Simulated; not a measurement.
# Sr2H2I2, r2SCAN: a self-consistent calculation at fixed positions

Program: an electronic-structure code (development build), plane waves with its own PAW datasets. The cell is a known structure type with other elements put in, at an estimated volume, with no exact symmetry. It was generated, and needn't be a real material.

## Input

Lengths are in Å, energies in eV and positions fractional. Keys for the starting density, mixing and convergence are left out.

```yaml
crystal:
  lattice:
    - [4.56125598, 0.09600858, -0.16540927]
    - [0.09600858, 4.26023035, 0.06214262]
    - [-0.31976837, 0.1201329, 8.58260131]
  atoms:
    - { symbol: Sr, position: [0.038161, 0.464014, 0.19513] }
    - { symbol: Sr, position: [0.491497, 0.029419, 0.804969] }
    - { symbol: H, position: [0.036614, 0.04254, 0.992477] }
    - { symbol: H, position: [0.508529, 0.468244, 0.000336] }
    - { symbol: I, position: [0.03713, 0.540352, 0.70273] }
    - { symbol: I, position: [0.49189, 0.001603, 0.297233] }
kpoints:
  mp_grid: { grid: [4, 4, 2], shift: [0.5, 0.0, 0.0] }
magnetization:
  spin_polarized: false
scf:
  occupations: { method: fermi_dirac }
  lower_state_search: "off"
hamiltonian:
  pseudopotentials: { kind: paw }
  xc: r2scan
basis:
  ecutwfc: 500
```

## Result

- Free energy: -22204.7762 eV per cell, -3700.7960 eV per atom (its zero depends on the PAW datasets)
- Energy extrapolated to zero smearing: -22204.7762 eV per cell
- Valence electrons: 56
- k-points at the start of the run: 16
- Spin: not polarised

Electrons near each atom are the smooth valence density's integral over a sphere (radii in Å: Sr 1.40, H 0.66, I 1.40). The spheres may overlap, only waves up to 11 Å⁻¹ are summed, and the values aren't ionic charges.

| Atom | Electrons |
|---|---|
| Sr 1 | 8.01 |
| Sr 2 | 8.00 |
| H 3 | 0.62 |
| H 4 | 0.62 |
| I 5 | 15.22 |
| I 6 | 15.23 |

Long-wave Fourier components of the smooth valence density, as its integral over the cell times exp(-iG·r), in electrons:

| h k l | d, Å | Re | Im |
|---|---|---|---|
| 0 0 1 | 8.562 | -1.19 | 0.06 |
| 1 0 0 | 4.548 | -0.55 | -5.92 |
| 0 0 2 | 4.281 | -29.2 | 0.09 |
| 0 1 0 | 4.256 | 0.45 | 0.05 |
| 1 0 -1 | 4.147 | -1.12 | -12.3 |
| 1 0 1 | 3.898 | 1.11 | 12.5 |
| 0 1 1 | 3.859 | -3.39 | -14.3 |
| 0 1 -1 | 3.765 | 3.13 | 9.86 |
| 1 0 -2 | 3.240 | 1.99 | 21.8 |
| 1 1 0 | 3.180 | -28.2 | 4.96 |
| 0 1 2 | 3.066 | 1.09 | 16.4 |
| 1 -1 0 | 3.040 | -27.5 | -0.03 |
| 1 1 -1 | 3.010 | 9.47 | -2.53 |
| 1 0 2 | 3.008 | -1.25 | -13.7 |

This state isn't known to be the ground state.
